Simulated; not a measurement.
# Sr2Cd4, r2SCAN: a self-consistent calculation at fixed positions

Program: an electronic-structure code (development build), plane waves with its own PAW datasets. The cell is a known structure type with other elements put in, at an estimated volume. It was generated, and needn't be a real material.

## Input

Lengths are in Å, energies in eV and positions fractional. Keys for the starting density, mixing and convergence are left out.

```yaml
crystal:
  lattice:
    - [-2.615795, 4.266609, 4.280293]
    - [5.23159, 0.0, 0.0]
    - [2.615795, 4.266609, -4.280293]
  atoms:
    - { symbol: Sr, position: [0.302, 0.052, 0.198] }
    - { symbol: Sr, position: [0.698, 0.948, 0.802] }
    - { symbol: Cd, position: [0.274, 0.335, 0.604] }
    - { symbol: Cd, position: [0.896, 0.335, 0.226] }
    - { symbol: Cd, position: [0.726, 0.665, 0.396] }
    - { symbol: Cd, position: [0.104, 0.665, 0.774] }
kpoints:
  mp_grid: { grid: [3, 4, 3], shift: [0.5, 0.5, 0.5] }
magnetization:
  spin_polarized: false
scf:
  occupations: { method: fermi_dirac, width: 0.0298 }
  lower_state_search: "off"
hamiltonian:
  pseudopotentials: { kind: paw }
  xc: r2scan
basis:
  ecutwfc: 500
```

## Result

- Free energy: -40185.0264 eV per cell, -6697.5044 eV per atom (its zero depends on the PAW datasets)
- Energy extrapolated to zero smearing: -40185.0196 eV per cell
- Valence electrons: 100
- k-points at the start of the run: 12
- Spin: not polarised

Electrons near each atom are the smooth valence density's integral over a sphere (radii in Å: Sr 1.40, Cd 1.40). The spheres may overlap, only waves up to 11 Å⁻¹ are summed, and the values aren't ionic charges.

| Atom | Electrons |
|---|---|
| Sr 1 | 7.95 |
| Sr 2 | 7.95 |
| Cd 3 | 18.71 |
| Cd 4 | 18.71 |
| Cd 5 | 18.71 |
| Cd 6 | 18.71 |

Long-wave Fourier components of the smooth valence density, as its integral over the cell times exp(-iG·r), in electrons:

| h k l | d, Å | Re | Im |
|---|---|---|---|
| 0 0 1 | 6.043 | -18.1 | 0.00 |
| 1 0 0 | 6.043 | 18.1 | 0.00 |
| 0 1 0 | 4.464 | -21.2 | 0.00 |
| 1 -1 -1 | 4.464 | -21.2 | 0.00 |
| 1 0 -1 | 4.280 | -21.1 | 0.00 |
| 1 0 1 | 4.267 | 34.1 | 0.00 |
| 0 1 -1 | 3.088 | 23.7 | 0.00 |
| 1 1 0 | 3.088 | -23.7 | 0.00 |
| 1 -1 -2 | 3.088 | 23.7 | 0.00 |
| 2 -1 -1 | 3.088 | -23.7 | 0.00 |
| 0 1 2 | 3.084 | -29.1 | 0.00 |
| 1 1 1 | 3.084 | -29.0 | 0.00 |
| 1 -1 1 | 3.084 | -29.0 | 0.00 |
| 2 -1 0 | 3.084 | -29.1 | 0.00 |

This state isn't known to be the ground state.
